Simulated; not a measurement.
# F7Pb2, r2SCAN with spin-orbit coupling: a self-consistent calculation at fixed positions

Program: an electronic-structure code (development build), plane waves with its own PAW datasets. The cell is a crystal's, with a point defect. It was generated, and needn't be a real material.

## Input

Lengths are in Å, energies in eV and positions fractional. Keys for the starting density, mixing and convergence are left out.

```yaml
crystal:
  lattice:
    - [-2.23134, 6.393706, 4.218367]
    - [4.133545, -0.088499, -0.033658]
    - [2.054342, 1.978548, -4.069714]
  atoms:
    - { symbol: F, position: [0.119958, 0.231827, 0.628161] }
    - { symbol: F, position: [0.621717, 0.237755, 0.14209] }
    - { symbol: F, position: [0.370664, 0.742375, 0.877449] }
    - { symbol: F, position: [0.242258, 0.983363, 0.262458] }
    - { symbol: F, position: [0.757281, 0.018356, 0.754518] }
    - { symbol: F, position: [0.003288, 0.488726, 0.003155] }
    - { symbol: F, position: [0.497119, 0.507237, 0.496491] }
    - { symbol: Pb, position: [0.993732, 0.996509, 0.99879] }
    - { symbol: Pb, position: [0.515839, 0.018252, 0.507965] }
kpoints:
  mp_grid: { grid: [3, 5, 4], shift: [0.5, 0.5, 0.0] }
magnetization:
  noncollinear: true
  spin_orbit: true
scf:
  occupations: { method: cold, width: 0.1038 }
hamiltonian:
  pseudopotentials: { kind: paw_fr }
  xc: r2scan
basis:
  ecutwfc: 500
```

## Result

- Free energy: -29439.0720 eV per cell, -3271.0080 eV per atom (its zero depends on the PAW datasets)
- Energy extrapolated to zero smearing: -29439.0709 eV per cell
- Valence electrons: 77
- k-points at the start of the run: 31
- Spin: spinor wavefunctions, with every site's spin moment under 0.01 μB

Electrons near each atom are the smooth valence density's integral over a sphere (radii in Å: F 0.96, Pb 1.40). The spheres may overlap, only waves up to 11 Å⁻¹ are summed, and the values aren't ionic charges.

| Atom | Electrons |
|---|---|
| F 1 | 6.70 |
| F 2 | 6.73 |
| F 3 | 6.63 |
| F 4 | 6.71 |
| F 5 | 6.81 |
| F 6 | 6.76 |
| F 7 | 6.77 |
| Pb 8 | 12.25 |
| Pb 9 | 12.25 |

Long-wave Fourier components of the smooth valence density, as its integral over the cell times exp(-iG·r), in electrons:

| h k l | d, Å | Re | Im |
|---|---|---|---|
| 1 0 0 | 7.552 | -3.89 | -3.67 |
| 0 0 1 | 4.496 | 3.93 | 4.39 |
| 1 0 -1 | 4.088 | 24.7 | -0.80 |
| 2 0 0 | 3.776 | 17.9 | -7.19 |
| 1 -1 -1 | 3.709 | 17.5 | -4.49 |
| 1 0 1 | 3.672 | 17.9 | 5.75 |
| 0 1 0 | 3.665 | 18.2 | -6.98 |
| 1 -1 0 | 3.648 | -4.70 | 5.16 |
| 0 1 1 | 3.554 | -3.68 | 5.75 |
| 2 -1 -1 | 3.142 | 3.81 | -2.01 |
| 2 0 -1 | 3.082 | 5.33 | 6.20 |
| 1 1 0 | 3.031 | 6.34 | -2.17 |
| 2 -1 0 | 3.002 | 9.29 | -0.59 |
| 1 1 1 | 2.878 | 8.64 | 0.04 |

This state isn't known to be the ground state.
